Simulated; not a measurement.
# Cu3SbS4, r2SCAN: a self-consistent calculation at fixed positions

Program: an electronic-structure code (development build), plane waves with its own PAW datasets. The cell is a slab in vacuum. It was generated, and needn't be a real material.

## Input

Lengths are in Å, energies in eV and positions fractional. Keys for the starting density, mixing and convergence are left out.

```yaml
crystal:
  lattice:
    - [6.575537, 0.0, 0.0]
    - [-2.118246, 6.206497, 0.0]
    - [0.0, 0.0, 19.4147087]
  atoms:
    - { symbol: Cu, position: [0.867693, 0.869873, 0.55937987] }
    - { symbol: Sb, position: [0.387033, 0.373037, 0.54947958] }
    - { symbol: S, position: [0.001771, 0.21772, 0.55029628] }
    - { symbol: S, position: [0.029985, 0.731332, 0.45646903] }
    - { symbol: S, position: [0.479098, 0.738185, 0.55185858] }
    - { symbol: S, position: [0.54226, 0.260927, 0.44062013] }
    - { symbol: Cu, position: [0.378099, 0.884688, 0.44891072] }
    - { symbol: Cu, position: [0.866586, 0.38197, 0.45771962] }
kpoints:
  mp_grid: { grid: [3, 3, 1], shift: [0.5, 0.0, 0.0] }
magnetization:
  spin_polarized: false
scf:
  occupations: { method: fermi_dirac }
hamiltonian:
  pseudopotentials: { kind: paw }
  xc: r2scan
basis:
  ecutwfc: 500
efield:
  axis: 3
  dipole_correction: true
```

## Result

- Free energy: -30015.1376 eV per cell, -3751.8922 eV per atom (its zero depends on the PAW datasets)
- Energy extrapolated to zero smearing: -30015.0453 eV per cell
- Valence electrons: 96
- k-points at the start of the run: 5
- Spin: not polarised

Electrons near each atom are the smooth valence density's integral over a sphere (radii in Å: Cu 1.40, Sb 1.40, S 1.32). The spheres may overlap, only waves up to 11 Å⁻¹ are summed, and the values aren't ionic charges.

| Atom | Electrons |
|---|---|
| Cu 1 | 18.37 |
| Sb 2 | 13.14 |
| S 3 | 5.40 |
| S 4 | 5.32 |
| S 5 | 5.39 |
| S 6 | 5.45 |
| Cu 7 | 18.45 |
| Cu 8 | 18.79 |

Long-wave Fourier components of the smooth valence density, as its integral over the cell times exp(-iG·r), in electrons:

| h k l | d, Å | Re | Im |
|---|---|---|---|
| 0 0 1 | 19.415 | -89.9 | 0.44 |
| 0 0 2 | 9.707 | 73.2 | -0.28 |
| 0 0 3 | 6.472 | -49.4 | -0.81 |
| 1 0 0 | 6.223 | 1.48 | 5.22 |
| 0 1 0 | 6.207 | 3.02 | 3.53 |
| 1 0 1 | 5.926 | -3.73 | -2.29 |
| 1 0 -1 | 5.926 | 0.57 | -7.53 |
| 0 1 1 | 5.912 | -4.30 | -1.70 |
| 0 1 -1 | 5.912 | -0.66 | -4.51 |
| 1 -1 0 | 5.341 | -6.56 | -3.15 |
| 1 0 2 | 5.239 | 5.67 | -0.61 |
| 1 0 -2 | 5.239 | -2.09 | 8.66 |
| 0 1 2 | 5.229 | 4.25 | -0.74 |
| 0 1 -2 | 5.229 | -2.33 | 4.48 |

This state isn't known to be the ground state.
